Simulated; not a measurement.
# ONi, r2SCAN +U: a self-consistent calculation at fixed positions

Program: an electronic-structure code (development build), plane waves with its own PAW datasets. The cell is a known structure type with other elements put in, then strained and with its atoms displaced. It was generated, and needn't be a real material.

## Input

Lengths are in Å, energies in eV and positions fractional. Keys for the starting density, mixing and convergence are left out.

```yaml
crystal:
  lattice:
    - [0.005549, 2.186031, 2.071981]
    - [2.184732, -0.031924, 2.109454]
    - [2.166543, 2.205315, -0.013734]
  atoms:
    - { symbol: O, position: [0.245154, 0.230955, 0.232731] }
    - { symbol: Ni, position: [0.048165, 0.039079, 0.877598] }
kpoints:
  mp_grid: { grid: [7, 7, 7], shift: [0.0, 0.0, 0.0] }
magnetization:
  spin_polarized: true
scf:
  occupations: { method: fermi_dirac }
hamiltonian:
  pseudopotentials: { kind: paw }
  xc: r2scan
  hubbard:
    projectors: all-electron-ortho-atomic
    sites: [{ species: Ni, l: d, u_eff: 2.04 }]
    double_counting: amf
basis:
  ecutwfc: 500
```

## Result

- Free energy: -6412.7284 eV per cell, -3206.3642 eV per atom (its zero depends on the PAW datasets)
- Energy extrapolated to zero smearing: -6412.7250 eV per cell
- Valence electrons: 24
- k-points at the start of the run: 172
- Spin: collinear
- Total spin moment of the cell: about 2.0 μB

Electrons near each atom are the smooth valence density's integral over a sphere (radii in Å: O 0.95, Ni 1.38). The spheres may overlap, only waves up to 11 Å⁻¹ are summed, and the values aren't ionic charges. The spin moments are the program's own, from other spheres that don't overlap.

| Atom | Electrons | Spin moment, μB |
|---|---|---|
| O 1 | 5.97 | 0.21 |
| Ni 2 | 18.74 | 1.53 |

Eigenvalues of the Hubbard occupation matrices (spin up; spin down):

- Ni 2 3d: 0.97 0.99 0.99 1.00 1.00; 0.16 0.19 0.94 0.98 0.99

Long-wave Fourier components of the smooth valence density, as its integral over the cell times exp(-iG·r), in electrons:

| h k l | d, Å | Re | Im |
|---|---|---|---|
| 0 1 0 | 2.527 | 12.4 | -6.94 |
| 0 0 1 | 2.499 | 9.22 | 4.60 |
| 1 1 1 | 2.478 | 10.8 | 6.45 |
| 1 0 0 | 2.468 | 11.7 | -7.50 |
| 1 0 1 | 2.211 | 6.67 | 4.63 |
| 0 1 1 | 2.173 | 6.34 | 4.79 |
| 1 1 0 | 2.097 | 6.07 | -6.15 |
| 1 -1 0 | 1.554 | 10.1 | -0.64 |
| 1 1 2 | 1.546 | 6.26 | 7.47 |
| 0 1 -1 | 1.540 | 6.20 | -6.86 |
| 1 2 1 | 1.517 | 9.65 | 0.49 |
| 2 1 1 | 1.504 | 9.59 | -0.13 |
| 1 0 -1 | 1.501 | 5.57 | -7.07 |
| 1 -1 1 | 1.337 | 5.11 | 3.04 |

This state isn't known to be the ground state.
